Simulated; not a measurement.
# Y2C2I2, a composed functional: a self-consistent calculation at fixed positions

Program: an electronic-structure code (development build), plane waves with its own PAW datasets. The cell is disordered. It was generated, and needn't be a real material.

## Input

Lengths are in Å, energies in eV and positions fractional. Keys for the starting density, mixing and convergence are left out.

```yaml
crystal:
  lattice:
    - [5.631032, 1.012167, -0.762798]
    - [0.910162, 5.085803, 0.576545]
    - [0.715713, 0.284216, 5.212095]
  atoms:
    - { symbol: "Y", position: [0.384708, 0.932097, 0.247308] }
    - { symbol: "Y", position: [0.871203, 0.990261, 0.906289] }
    - { symbol: C, position: [0.21074, 0.713493, 0.657432] }
    - { symbol: C, position: [0.856542, 0.688392, 0.466569] }
    - { symbol: I, position: [0.609684, 0.589422, 0.831135] }
    - { symbol: I, position: [0.310169, 0.244793, 0.683553] }
kpoints:
  mp_grid: { grid: [4, 4, 4], shift: [0.0, 0.5, 0.0] }
magnetization:
  spin_polarized: false
scf:
  occupations: { method: cold, width: 0.0141 }
  lower_state_search: "off"
hamiltonian:
  pseudopotentials: { kind: paw }
  xc: { exchange: b88, correlation: none }
total_charge: 1
basis:
  ecutwfc: 420
```

## Result

- Free energy: -23026.7919 eV per cell, -3837.7987 eV per atom (its zero depends on the PAW datasets)
- Energy extrapolated to zero smearing: -23026.7918 eV per cell
- Valence electrons: 63
- k-points at the start of the run: 32
- Spin: not polarised

Electrons near each atom are the smooth valence density's integral over a sphere (radii in Å: Y 1.40, C 1.06, I 1.40). The spheres may overlap, only waves up to 11 Å⁻¹ are summed, and the values aren't ionic charges.

| Atom | Electrons |
|---|---|
| Y 1 | 8.79 |
| Y 2 | 8.79 |
| C 3 | 3.45 |
| C 4 | 3.20 |
| I 5 | 15.20 |
| I 6 | 15.15 |

Long-wave Fourier components of the smooth valence density, as its integral over the cell times exp(-iG·r), in electrons:

| h k l | d, Å | Re | Im |
|---|---|---|---|
| 1 0 0 | 5.445 | -13.6 | -4.16 |
| 0 0 1 | 5.169 | 2.77 | 23.3 |
| 0 1 0 | 4.819 | 1.89 | 3.73 |
| 1 1 0 | 4.405 | -6.66 | -6.67 |
| 0 1 1 | 3.923 | 8.10 | -6.98 |
| 1 0 -1 | 3.854 | -0.70 | 16.0 |
| 1 0 1 | 3.652 | -1.68 | 6.73 |
| 1 1 1 | 3.598 | 7.37 | -3.82 |
| 0 1 -1 | 3.227 | -4.09 | 13.6 |
| 1 1 -1 | 3.152 | 12.4 | -4.59 |
| 1 -1 0 | 3.130 | 17.2 | -5.65 |
| 1 -1 -1 | 2.885 | 3.19 | -15.7 |
| 2 1 0 | 2.801 | 7.45 | 22.4 |
| 2 0 0 | 2.723 | -7.05 | 7.38 |

This state isn't known to be the ground state.
